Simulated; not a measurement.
# W3Sb, LDA with spin-orbit coupling: a self-consistent calculation at fixed positions

Program: an electronic-structure code (development build), plane waves with its own PAW datasets. The cell is a known structure type with other elements put in, at an estimated volume. It was generated, and needn't be a real material.

## Input

Lengths are in Å, energies in eV and positions fractional. Keys for the starting density, mixing and convergence are left out.

```yaml
crystal:
  lattice:
    - [0.0, 3.49265869, 3.49265869]
    - [3.49265869, 0.0, 3.49265869]
    - [3.49265869, 3.49265869, 0.0]
  atoms:
    - { symbol: W, position: [0.5, 0.5, 0.5], spin: 1, spin_axis: [0.70711, 0.70711, 0.0] }
    - { symbol: W, position: [0.25, 0.25, 0.25], spin: 1, spin_axis: [0.70711, 0.70711, 0.0] }
    - { symbol: W, position: [0.75, 0.75, 0.75], spin: 1, spin_axis: [0.70711, 0.70711, 0.0] }
    - { symbol: Sb, position: [0.0, 0.0, 0.0] }
kpoints:
  mp_grid: { grid: [5, 5, 5], shift: [0.0, 0.0, 0.0] }
magnetization:
  noncollinear: true
  spin_orbit: true
scf:
  occupations: { method: methfessel_paxton, width: 0.2093 }
hamiltonian:
  pseudopotentials: { kind: paw_fr }
  xc: lda
basis:
  ecutwfc: 420
```

## Result

- Free energy: -36793.3640 eV per cell, -9198.3410 eV per atom (its zero depends on the PAW datasets)
- Energy extrapolated to zero smearing: -36793.3612 eV per cell
- Valence electrons: 57
- k-points at the start of the run: 27
- Spin: spinor wavefunctions, with every site's spin moment under 0.01 μB

Electrons near each atom are the smooth valence density's integral over a sphere (radii in Å: W 1.40, Sb 1.40). The spheres may overlap, only waves up to 11 Å⁻¹ are summed, and the values aren't ionic charges.

| Atom | Electrons |
|---|---|
| W 1 | 12.06 |
| W 2 | 12.11 |
| W 3 | 12.11 |
| Sb 4 | 13.10 |

Long-wave Fourier components of the smooth valence density, as its integral over the cell times exp(-iG·r), in electrons:

| h k l | d, Å | Re | Im |
|---|---|---|---|
| 0 0 1 | 4.033 | 1.28 | 0.00 |
| 0 1 0 | 4.033 | 1.28 | 0.00 |
| 1 0 0 | 4.033 | 1.28 | 0.00 |
| 1 1 1 | 4.033 | 1.28 | 0.00 |
| 0 1 1 | 3.493 | 1.36 | 0.00 |
| 1 0 1 | 3.493 | 1.36 | 0.00 |
| 1 1 0 | 3.493 | 1.36 | 0.00 |
| 0 1 -1 | 2.470 | 24.2 | 0.00 |
| 1 0 -1 | 2.470 | 24.2 | 0.00 |
| 1 1 2 | 2.470 | 24.2 | 0.00 |
| 1 2 1 | 2.470 | 24.2 | 0.00 |
| 1 -1 0 | 2.470 | 24.2 | 0.00 |
| 2 1 1 | 2.470 | 24.2 | 0.00 |
| 1 1 -1 | 2.106 | 2.01 | 0.00 |

This state isn't known to be the ground state.
